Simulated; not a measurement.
# SmSn3, r2SCAN: a self-consistent calculation at fixed positions

Program: an electronic-structure code (development build), plane waves with its own PAW datasets. The cell matches entry 1541118 of the Crystallography Open Database, at 1.004 times its volume per atom.

## Input

Lengths are in Å, energies in eV and positions fractional. Keys for the starting density, mixing and convergence are left out.

```yaml
crystal:
  lattice:
    - [4.683913, 0.0, 0.0]
    - [0.0, 4.683913, 0.0]
    - [0.0, 0.0, 4.683913]
  atoms:
    - { symbol: Sm, position: [0.0, 0.0, 0.0] }
    - { symbol: Sn, position: [0.0, 0.5, 0.5] }
    - { symbol: Sn, position: [0.5, 0.0, 0.5] }
    - { symbol: Sn, position: [0.5, 0.5, 0.0] }
kpoints:
  mp_grid: { grid: [4, 4, 4], shift: [0.5, 0.5, 0.5] }
magnetization:
  spin_polarized: false
scf:
  occupations: { method: fermi_dirac }
  lower_state_search: "off"
hamiltonian:
  pseudopotentials: { kind: paw }
  xc: r2scan
basis:
  ecutwfc: 500
```

## Result

- Free energy: -26371.1458 eV per cell, -6592.7864 eV per atom (its zero depends on the PAW datasets)
- Energy extrapolated to zero smearing: -26371.0852 eV per cell
- Valence electrons: 58
- k-points at the start of the run: 4
- Spin: not polarised

Electrons near each atom are the smooth valence density's integral over a sphere (radii in Å: Sm 1.40, Sn 1.40). The spheres may overlap, only waves up to 11 Å⁻¹ are summed, and the values aren't ionic charges.

| Atom | Electrons |
|---|---|
| Sm 1 | 13.74 |
| Sn 2 | 12.24 |
| Sn 3 | 12.24 |
| Sn 4 | 12.24 |

Long-wave Fourier components of the smooth valence density, as its integral over the cell times exp(-iG·r), in electrons:

| h k l | d, Å | Re | Im |
|---|---|---|---|
| 0 0 1 | 4.684 | 1.10 | 0.00 |
| 0 1 0 | 4.684 | 1.10 | 0.00 |
| 1 0 0 | 4.684 | 1.10 | 0.00 |
| 0 1 1 | 3.312 | 0.57 | 0.00 |
| 0 1 -1 | 3.312 | 0.57 | 0.00 |
| 1 0 1 | 3.312 | 0.57 | 0.00 |
| 1 0 -1 | 3.312 | 0.57 | 0.00 |
| 1 1 0 | 3.312 | 0.57 | 0.00 |
| 1 -1 0 | 3.312 | 0.57 | 0.00 |
| 1 1 1 | 2.704 | 29.9 | 0.00 |
| 1 1 -1 | 2.704 | 29.9 | 0.00 |
| 1 -1 1 | 2.704 | 29.9 | 0.00 |
| 1 -1 -1 | 2.704 | 29.9 | 0.00 |
| 0 0 2 | 2.342 | 25.5 | 0.00 |

A later search on this cell and these settings reached a state 23 meV per atom lower, so the state above isn't the ground state.
